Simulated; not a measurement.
# S4Fe2K2, r2SCAN +U: a self-consistent calculation at fixed positions

Program: an electronic-structure code (development build), plane waves with its own PAW datasets. The cell matches entry 1527168 of the Crystallography Open Database, at 0.978 times its volume per atom.

## Input

Lengths are in Å, energies in eV and positions fractional. Keys for the starting density, mixing and convergence are left out.

```yaml
crystal:
  lattice:
    - [3.49846097, 5.59753754, 0.0]
    - [3.49846097, -5.59753754, 0.0]
    - [2.0509318, 0.0, -4.95138917]
  atoms:
    - { symbol: S, position: [0.306, 0.084, 0.9] }
    - { symbol: S, position: [0.916, 0.694, 0.6] }
    - { symbol: S, position: [0.694, 0.916, 0.1] }
    - { symbol: S, position: [0.084, 0.306, 0.4] }
    - { symbol: Fe, position: [0.992, 0.008, 0.75] }
    - { symbol: Fe, position: [0.008, 0.992, 0.25] }
    - { symbol: K, position: [0.355, 0.645, 0.75] }
    - { symbol: K, position: [0.645, 0.355, 0.25] }
kpoints:
  mp_grid: { grid: [3, 3, 4], shift: [0.0, 0.0, 0.5] }
magnetization:
  spin_polarized: true
scf:
  occupations: { method: fermi_dirac, width: 0.0198 }
hamiltonian:
  pseudopotentials: { kind: paw }
  xc: r2scan
  hubbard:
    projectors: all-electron-ortho-atomic
    sites: [{ species: Fe, l: d, u_eff: 5.99 }]
basis:
  ecutwfc: 500
```

## Result

- Free energy: -15682.2613 eV per cell, -1960.2827 eV per atom (its zero depends on the PAW datasets)
- Energy extrapolated to zero smearing: -15682.2613 eV per cell
- Valence electrons: 74
- k-points at the start of the run: 18 (the crystal's symmetry wasn't imposed)
- Spin: collinear
- Total spin moment of the cell: about 0.0 μB

Electrons near each atom are the smooth valence density's integral over a sphere (radii in Å: S 1.32, Fe 1.40, K 1.40). The spheres may overlap, only waves up to 11 Å⁻¹ are summed, and the values aren't ionic charges. The spin moments are the program's own, from other spheres that don't overlap.

| Atom | Electrons | Spin moment, μB |
|---|---|---|
| S 1 | 5.49 | -0.01 |
| S 2 | 5.49 | -0.01 |
| S 3 | 5.49 | 0.01 |
| S 4 | 5.49 | 0.01 |
| Fe 5 | 15.81 | 3.65 |
| Fe 6 | 15.81 | -3.65 |
| K 7 | 7.82 | 0.00 |
| K 8 | 7.82 | 0.00 |

Long-wave Fourier components of the smooth valence density, as its integral over the cell times exp(-iG·r), in electrons:

| h k l | d, Å | Re | Im |
|---|---|---|---|
| 0 1 0 | 5.598 | 24.3 | 0.00 |
| 1 0 0 | 5.598 | 24.3 | 0.00 |
| 1 -1 0 | 5.598 | 27.9 | 0.00 |
| 0 1 1 | 4.527 | -2.89 | 0.00 |
| 1 0 1 | 4.527 | 2.89 | 0.00 |
| 1 -1 1 | 3.709 | -5.63 | 0.00 |
| 1 -1 -1 | 3.709 | 5.63 | 0.00 |
| 1 1 0 | 3.232 | 25.0 | 0.00 |
| 1 -2 0 | 3.232 | 30.8 | 0.00 |
| 2 -1 0 | 3.232 | 30.8 | 0.00 |
| 0 1 -1 | 3.217 | 14.7 | 0.00 |
| 1 0 -1 | 3.217 | -14.7 | 0.00 |
| 1 -2 -1 | 2.980 | 4.55 | 0.00 |
| 2 -1 1 | 2.980 | -4.55 | 0.00 |

This state isn't known to be the ground state.
